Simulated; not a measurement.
# Si2Ti, PBE: a self-consistent calculation at fixed positions

Program: an electronic-structure code (development build), plane waves with its own PAW datasets. The cell is a known structure type with other elements put in, then strained and with its atoms displaced. It was generated, and needn't be a real material.

## Input

Lengths are in Å, energies in eV and positions fractional. Keys for the starting density, mixing and convergence are left out.

```yaml
crystal:
  lattice:
    - [-0.023001, 3.109185, 0.032594]
    - [3.130703, -0.023001, 0.00697]
    - [1.54536, 1.503387, -3.827098]
  atoms:
    - { symbol: Si, position: [0.249789, 0.347037, 0.390153] }
    - { symbol: Si, position: [0.626142, 0.645422, 0.695835] }
    - { symbol: Ti, position: [0.99073, 0.066049, 0.967906] }
kpoints:
  mp_grid: { grid: [6, 6, 5], shift: [0.0, 0.5, 0.5] }
magnetization:
  spin_polarized: false
scf:
  occupations: { method: fermi_dirac }
  lower_state_search: "off"
hamiltonian:
  pseudopotentials: { kind: paw }
  xc: pbe
basis:
  ecutwfc: 420
```

## Result

- Free energy: -3770.9305 eV per cell, -1256.9768 eV per atom (its zero depends on the PAW datasets)
- Energy extrapolated to zero smearing: -3770.8941 eV per cell
- Valence electrons: 20
- k-points at the start of the run: 90
- Spin: not polarised

Electrons near each atom are the smooth valence density's integral over a sphere (radii in Å: Si 1.40, Ti 1.40). The spheres may overlap, only waves up to 11 Å⁻¹ are summed, and the values aren't ionic charges.

| Atom | Electrons |
|---|---|
| Si 1 | 3.93 |
| Si 2 | 4.10 |
| Ti 3 | 11.73 |

Long-wave Fourier components of the smooth valence density, as its integral over the cell times exp(-iG·r), in electrons:

| h k l | d, Å | Re | Im |
|---|---|---|---|
| 0 0 1 | 3.846 | 6.50 | 2.42 |
| 0 1 0 | 2.904 | 5.36 | -2.98 |
| 1 0 0 | 2.903 | 6.53 | 0.11 |
| 0 1 1 | 2.895 | 6.47 | -1.39 |
| 1 0 1 | 2.861 | 5.83 | 1.72 |
| 1 -1 0 | 2.222 | 5.33 | 2.66 |
| 1 1 1 | 2.190 | 5.73 | -0.75 |
| 1 0 -1 | 1.999 | 4.73 | -0.63 |
| 0 1 -1 | 1.988 | 3.83 | -2.65 |
| 0 1 2 | 1.979 | 4.71 | -0.06 |
| 1 0 2 | 1.958 | 4.08 | 2.02 |
| 1 -1 -1 | 1.934 | 4.45 | 1.21 |
| 0 0 2 | 1.923 | 4.15 | 1.70 |
| 1 1 0 | 1.918 | 4.26 | -1.57 |

This state isn't known to be the ground state.
